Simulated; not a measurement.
# Ga2MnIr, RPBE +U: a self-consistent calculation at fixed positions

Program: an electronic-structure code (development build), plane waves with its own PAW datasets. The cell is a known structure type with other elements put in, then strained and with its atoms displaced. It was generated, and needn't be a real material.

## Input

Lengths are in Å, energies in eV and positions fractional. Keys for the starting density, mixing and convergence are left out.

```yaml
crystal:
  lattice:
    - [-0.048393, 3.121928, 3.04745]
    - [2.941828, 0.081121, 2.917936]
    - [2.974056, 3.024642, 0.048893]
  atoms:
    - { symbol: Ga, position: [0.258298, 0.203464, 0.232927] }
    - { symbol: Ga, position: [0.766523, 0.780044, 0.712141] }
    - { symbol: Mn, position: [0.511798, 0.47963, 0.49993], spin: 4.5, spin_axis: [0.70107, 0.713, 0.01153] }
    - { symbol: Ir, position: [0.008981, 0.991115, 0.009847], spin: -1, spin_axis: [0.70107, 0.713, 0.01153] }
kpoints:
  mp_grid: { grid: [5, 5, 5], shift: [0.5, 0.0, 0.0] }
magnetization:
  noncollinear: true
  spin_orbit: false
scf:
  occupations: { method: fermi_dirac }
hamiltonian:
  pseudopotentials: { kind: paw }
  xc: rpbe
  hubbard:
    projectors: all-electron-ortho-atomic
    sites:
      - { species: Ir, l: d, u_eff: 0.88 }
      - { species: Mn, l: d, u_eff: 4.24 }
basis:
  ecutwfc: 420
```

## Result

- Free energy: -23426.8520 eV per cell, -5856.7130 eV per atom (its zero depends on the PAW datasets)
- Energy extrapolated to zero smearing: -23426.8303 eV per cell
- Valence electrons: 58
- k-points at the start of the run: 125
- Spin: spinor wavefunctions
- Total spin moment of the cell: about (3.0, 3.0, 0.1) μB

Electrons near each atom are the smooth valence density's integral over a sphere (radii in Å: Ga 1.40, Mn 1.40, Ir 1.40). The spheres may overlap, only waves up to 11 Å⁻¹ are summed, and the values aren't ionic charges. The spin moments are the program's own, under a smooth weight round each atom that overlaps its neighbours', so an atom can show some of a neighbour's spin and they needn't add up to the total.

| Atom | Electrons | Spin moment (x, y, z), μB |
|---|---|---|
| Ga 1 | 12.64 | 0.01, 0.01, 0.00 |
| Ga 2 | 12.65 | 0.01, 0.01, 0.00 |
| Mn 3 | 14.51 | 2.67, 2.71, 0.04 |
| Ir 4 | 16.35 | 0.11, 0.12, 0.00 |

Eigenvalues of the Hubbard occupation matrices (spin and orbital together):

- Mn 3 3d: 0.07 0.08 0.16 0.18 0.21 0.95 0.97 0.97 0.98 0.98
- Ir 4 5d: 0.77 0.78 0.80 0.81 0.82 0.84 0.84 0.84 0.88 0.89

Long-wave Fourier components of the smooth valence density, as its integral over the cell times exp(-iG·r), in electrons:

| h k l | d, Å | Re | Im |
|---|---|---|---|
| 1 0 0 | 3.559 | 0.78 | 0.15 |
| 1 1 1 | 3.482 | -3.68 | -1.92 |
| 0 0 1 | 3.409 | -1.15 | -0.93 |
| 0 1 0 | 3.358 | 4.76 | -0.56 |
| 1 0 1 | 3.029 | 2.26 | -3.72 |
| 0 1 1 | 2.981 | 2.79 | -2.73 |
| 1 1 0 | 2.954 | 2.74 | 1.01 |
| 2 1 1 | 2.180 | 29.1 | 0.03 |
| 1 -1 0 | 2.129 | 28.1 | -4.14 |
| 1 0 -1 | 2.127 | 28.2 | -4.14 |
| 1 1 2 | 2.120 | 27.7 | 4.14 |
| 1 2 1 | 2.071 | 26.2 | 3.89 |
| 0 1 -1 | 2.054 | 26.8 | 0.05 |
| 2 0 1 | 1.857 | -1.93 | 0.17 |

This state isn't known to be the ground state.
